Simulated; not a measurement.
# Zr3Ag, a composed functional: a self-consistent calculation at fixed positions

Program: an electronic-structure code (development build), plane waves with its own PAW datasets. The cell is a crystal's, with a point defect. It was generated, and needn't be a real material.

## Input

Lengths are in Å, energies in eV and positions fractional. Keys for the starting density, mixing and convergence are left out.

```yaml
crystal:
  lattice:
    - [4.515745, -0.004229, -0.018036]
    - [-0.004229, 4.519546, -0.001793]
    - [-0.015745, -0.001565, 3.950706]
  atoms:
    - { symbol: Zr, position: [0.992675, 0.97172, 0.975029] }
    - { symbol: Zr, position: [0.472845, 0.531238, 0.968378] }
    - { symbol: Ag, position: [0.003154, 0.506586, 0.498557] }
    - { symbol: Zr, position: [0.510834, 0.996465, 0.485524] }
kpoints:
  mp_grid: { grid: [4, 4, 5], shift: [0.0, 0.0, 0.0] }
magnetization:
  spin_polarized: false
scf:
  occupations: { method: cold, width: 0.0243 }
  lower_state_search: "off"
hamiltonian:
  pseudopotentials: { kind: paw }
  xc: { exchange: r2scan, correlation: pbe }
basis:
  ecutwfc: 500
```

## Result

- Free energy: -20186.0221 eV per cell, -5046.5055 eV per atom (its zero depends on the PAW datasets)
- Energy extrapolated to zero smearing: -20186.0223 eV per cell
- Valence electrons: 55
- k-points at the start of the run: 42
- Spin: not polarised

Electrons near each atom are the smooth valence density's integral over a sphere (radii in Å: Zr 1.40, Ag 1.40). The spheres may overlap, only waves up to 11 Å⁻¹ are summed, and the values aren't ionic charges.

| Atom | Electrons |
|---|---|
| Zr 1 | 10.14 |
| Zr 2 | 10.16 |
| Ag 3 | 18.31 |
| Zr 4 | 10.22 |

Long-wave Fourier components of the smooth valence density, as its integral over the cell times exp(-iG·r), in electrons:

| h k l | d, Å | Re | Im |
|---|---|---|---|
| 0 1 0 | 4.519 | -7.09 | 4.09 |
| 1 0 0 | 4.516 | 7.24 | -0.79 |
| 0 0 1 | 3.951 | -7.33 | 1.92 |
| 1 -1 0 | 3.197 | -7.39 | 1.75 |
| 1 1 0 | 3.191 | -7.07 | 2.28 |
| 1 0 -1 | 2.985 | -6.87 | -1.02 |
| 0 1 -1 | 2.976 | 7.23 | 2.15 |
| 0 1 1 | 2.973 | 6.48 | 0.86 |
| 1 0 1 | 2.962 | -6.51 | -0.63 |
| 1 -1 -1 | 2.492 | 24.2 | -1.21 |
| 1 1 -1 | 2.490 | 24.3 | -2.09 |
| 1 -1 1 | 2.479 | 23.6 | 2.91 |
| 1 1 1 | 2.475 | 23.9 | 2.09 |
| 0 2 0 | 2.260 | 21.0 | -0.64 |

This state isn't known to be the ground state.
